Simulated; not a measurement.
# Ga3Mg3La3, HSE06: a self-consistent calculation at fixed positions

Program: an electronic-structure code (development build), plane waves with its own PAW datasets. The cell is strained, with displaced atoms. It was generated, and needn't be a real material.

## Input

Lengths are in Å, energies in eV and positions fractional. Keys for the starting density, mixing and convergence are left out.

```yaml
crystal:
  lattice:
    - [7.56729, 0.040854, -0.091698]
    - [-3.748265, 6.755442, 0.076606]
    - [-0.055439, 0.021472, 4.564859]
  atoms:
    - { symbol: Ga, position: [0.335104, 0.671066, 0.507049] }
    - { symbol: Ga, position: [0.699393, 0.362971, 0.475431] }
    - { symbol: Ga, position: [0.002992, 0.984488, 0.014261] }
    - { symbol: Mg, position: [0.248498, 0.001699, 0.510852] }
    - { symbol: Mg, position: [0.767253, 0.769533, 0.483455] }
    - { symbol: Mg, position: [0.003947, 0.238907, 0.488255] }
    - { symbol: La, position: [0.587901, 0.998126, 0.989737] }
    - { symbol: La, position: [0.433254, 0.448079, 0.985373] }
    - { symbol: La, position: [0.0183, 0.570227, 0.991279] }
kpoints:
  mp_grid: { grid: [2, 2, 2], shift: [0, 0, 0] }
magnetization:
  spin_polarized: false
scf:
  occupations: { method: fermi_dirac, width: 0.0197 }
hamiltonian:
  pseudopotentials: { kind: paw }
  xc: hse06
basis:
  ecutwfc: 420
```

## Result

The hybrid ran on the mesh above. Its free energy and density were then corrected to a 3×3×4 mesh, by adding the change that a PBE run showed between the two meshes.

- Free energy: -35890.7410 eV per cell, -3987.8601 eV per atom (its zero depends on the PAW datasets)
- Valence electrons: 102
- k-points at the start of the run: 8
- Spin: not polarised

Electrons near each atom are the smooth valence density's integral over a sphere (radii in Å: Ga 1.40, Mg 1.40, La 1.40). The spheres may overlap, only waves up to 11 Å⁻¹ are summed, and the values aren't ionic charges.

| Atom | Electrons |
|---|---|
| Ga 1 | 12.07 |
| Ga 2 | 11.97 |
| Ga 3 | 11.96 |
| Mg 4 | 8.88 |
| Mg 5 | 8.94 |
| Mg 6 | 8.92 |
| La 7 | 8.14 |
| La 8 | 8.14 |
| La 9 | 8.19 |

Long-wave Fourier components of the smooth valence density, as its integral over the cell times exp(-iG·r), in electrons:

| h k l | d, Å | Re | Im |
|---|---|---|---|
| 0 1 0 | 6.775 | 1.80 | 3.53 |
| 1 0 0 | 6.636 | 5.58 | 0.59 |
| 1 -1 0 | 6.575 | 2.73 | 1.37 |
| 0 0 1 | 4.564 | -15.6 | -1.68 |
| 1 1 0 | 3.897 | 17.5 | -7.68 |
| 1 -2 0 | 3.860 | 18.1 | -6.03 |
| 0 1 1 | 3.802 | 6.38 | 0.39 |
| 1 -1 -1 | 3.795 | 8.39 | 1.60 |
| 1 0 -1 | 3.790 | 2.39 | 1.07 |
| 2 -1 0 | 3.783 | 16.5 | 2.85 |
| 0 1 -1 | 3.769 | 8.88 | 0.60 |
| 1 0 1 | 3.731 | 8.89 | -2.48 |
| 1 -1 1 | 3.705 | 6.62 | -0.97 |
| 0 2 0 | 3.388 | 7.05 | 3.26 |

This state isn't known to be the ground state.
